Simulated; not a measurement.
# AgBeH3, a composed functional with spin-orbit coupling: a self-consistent calculation at fixed positions

Program: an electronic-structure code (development build), plane waves with its own PAW datasets. The cell is a known structure type with other elements put in, at an estimated volume. It was generated, and needn't be a real material.

## Input

Lengths are in Å, energies in eV and positions fractional. Keys for the starting density, mixing and convergence are left out.

```yaml
crystal:
  lattice:
    - [3.236729, 0.0, 0.0]
    - [0.0, 3.236729, 0.0]
    - [0.0, 0.0, 3.236729]
  atoms:
    - { symbol: Ag, position: [0.5, 0.5, 0.5] }
    - { symbol: Be, position: [0.0, 0.0, 0.0] }
    - { symbol: H, position: [0.0, 0.0, 0.5] }
    - { symbol: H, position: [0.5, 0.0, 0.0] }
    - { symbol: H, position: [0.0, 0.5, 0.0] }
kpoints:
  mp_grid: { grid: [3, 3, 3], shift: [0, 0, 0] }
magnetization:
  noncollinear: true
  spin_orbit: true
scf:
  occupations: { method: fermi_dirac, width: 0.0652 }
hamiltonian:
  pseudopotentials: { kind: paw_fr }
  xc:
    exchange: pbe
    correlation: pbe
    exx: { coeff: 0.147, omega: 0.318 }
basis:
  ecutwfc: 420
```

## Result

The hybrid ran on the mesh above. Its free energy and density were then corrected to a 6×6×6 mesh, by adding the change that a PBE run showed between the two meshes.

- Free energy: -7730.7070 eV per cell, -1546.1414 eV per atom (its zero depends on the PAW datasets)
- Valence electrons: 24
- k-points at the start of the run: 4
- Spin: spinor wavefunctions, with every site's spin moment under 0.01 μB

Electrons near each atom are the smooth valence density's integral over a sphere (radii in Å: Ag 1.40, Be 1.31, H 0.66). The spheres may overlap, only waves up to 11 Å⁻¹ are summed, and the values aren't ionic charges.

| Atom | Electrons |
|---|---|
| Ag 1 | 18.06 |
| Be 2 | 2.33 |
| H 3 | 0.72 |
| H 4 | 0.72 |
| H 5 | 0.72 |

Long-wave Fourier components of the smooth valence density, as its integral over the cell times exp(-iG·r), in electrons:

| h k l | d, Å | Re | Im |
|---|---|---|---|
| 0 0 1 | 3.237 | -11.9 | 0.00 |
| 0 1 0 | 3.237 | -11.9 | 0.00 |
| 1 0 0 | 3.237 | -11.9 | 0.00 |
| 0 1 1 | 2.289 | 9.55 | 0.00 |
| 0 1 -1 | 2.289 | 9.55 | 0.00 |
| 1 0 1 | 2.289 | 9.55 | 0.00 |
| 1 0 -1 | 2.289 | 9.55 | 0.00 |
| 1 1 0 | 2.289 | 9.55 | 0.00 |
| 1 -1 0 | 2.289 | 9.55 | 0.00 |
| 1 1 1 | 1.869 | -8.96 | 0.00 |
| 1 1 -1 | 1.869 | -8.96 | 0.00 |
| 1 -1 1 | 1.869 | -8.96 | 0.00 |
| 1 -1 -1 | 1.869 | -8.96 | 0.00 |
| 0 0 2 | 1.618 | 6.91 | 0.00 |

This state isn't known to be the ground state.
